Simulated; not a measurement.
# O3FeLa, r2SCANh: a self-consistent calculation at fixed positions

Program: an electronic-structure code (development build), plane waves with its own PAW datasets. The cell is a crystal's, with a point defect. It was generated, and needn't be a real material.

## Input

Lengths are in Å, energies in eV and positions fractional. Keys for the starting density, mixing and convergence are left out.

```yaml
crystal:
  lattice:
    - [3.839661, 0.001272, -0.001731]
    - [0.001272, 3.840797, 0.002516]
    - [-0.001731, 0.002516, 3.839376]
  atoms:
    - { symbol: O, position: [0.477937, 0.482001, 0.491332] }
    - { symbol: O, position: [0.494847, 0.547511, 0.062297] }
    - { symbol: O, position: [0.97165, 0.52019, 0.48738] }
    - { symbol: Fe, position: [0.475187, 0.008578, 0.479629], spin: 4.0 }
    - { symbol: La, position: [0.967899, 0.978425, 0.981876] }
kpoints:
  mp_grid: { grid: [3, 3, 3], shift: [0, 0, 0] }
magnetization:
  spin_polarized: true
scf:
  occupations: { method: fermi_dirac, width: 0.0786 }
hamiltonian:
  pseudopotentials: { kind: paw }
  xc: r2scanh
basis:
  ecutwfc: 500
```

## Result

The hybrid ran on the mesh above. Its free energy and density were then corrected to a 5×5×5 mesh, by adding the change that an r2SCAN run showed between the two meshes.

- Free energy: -12448.8565 eV per cell, -2489.7713 eV per atom (its zero depends on the PAW datasets)
- Valence electrons: 45
- k-points at the start of the run: 14
- Spin: collinear
- Total spin moment of the cell: about 2.6 μB

Electrons near each atom are the smooth valence density's integral over a sphere (radii in Å: O 0.95, Fe 1.40, La 1.40). The spheres may overlap, only waves up to 11 Å⁻¹ are summed, and the values aren't ionic charges. The spin moments are the program's own, from other spheres that don't overlap.

| Atom | Electrons | Spin moment, μB |
|---|---|---|
| O 1 | 5.64 | 0.03 |
| O 2 | 5.59 | -0.20 |
| O 3 | 5.54 | 0.49 |
| Fe 4 | 16.22 | 2.04 |
| La 5 | 8.37 | -0.10 |

Long-wave Fourier components of the smooth valence density, as the integral over the cell of the density times exp(-iG·r), in electrons:

| h k l | d, Å | Re | Im |
|---|---|---|---|
| 0 1 0 | 3.841 | 3.93 | 1.64 |
| 1 0 0 | 3.840 | -12.0 | -0.80 |
| 0 0 1 | 3.839 | -12.3 | -3.49 |
| 0 1 1 | 2.717 | -2.71 | 3.12 |
| 1 1 0 | 2.716 | -3.99 | -0.27 |
| 1 0 -1 | 2.716 | 10.1 | -1.08 |
| 1 -1 0 | 2.715 | -3.39 | -1.86 |
| 1 0 1 | 2.714 | 9.51 | 5.12 |
| 0 1 -1 | 2.714 | -3.46 | 1.15 |
| 1 -1 -1 | 2.218 | 13.9 | 3.77 |
| 1 1 1 | 2.218 | 13.8 | 0.37 |
| 1 1 -1 | 2.217 | 14.8 | -0.22 |
| 1 -1 1 | 2.215 | 14.0 | 4.32 |
| 0 2 0 | 1.920 | 17.3 | -2.23 |

This state isn't known to be the ground state. The atoms' spin moments are those before the correction to the finer mesh. A hybrid can settle in a wrong state on a partly filled d or f shell, so these values are doubtful.
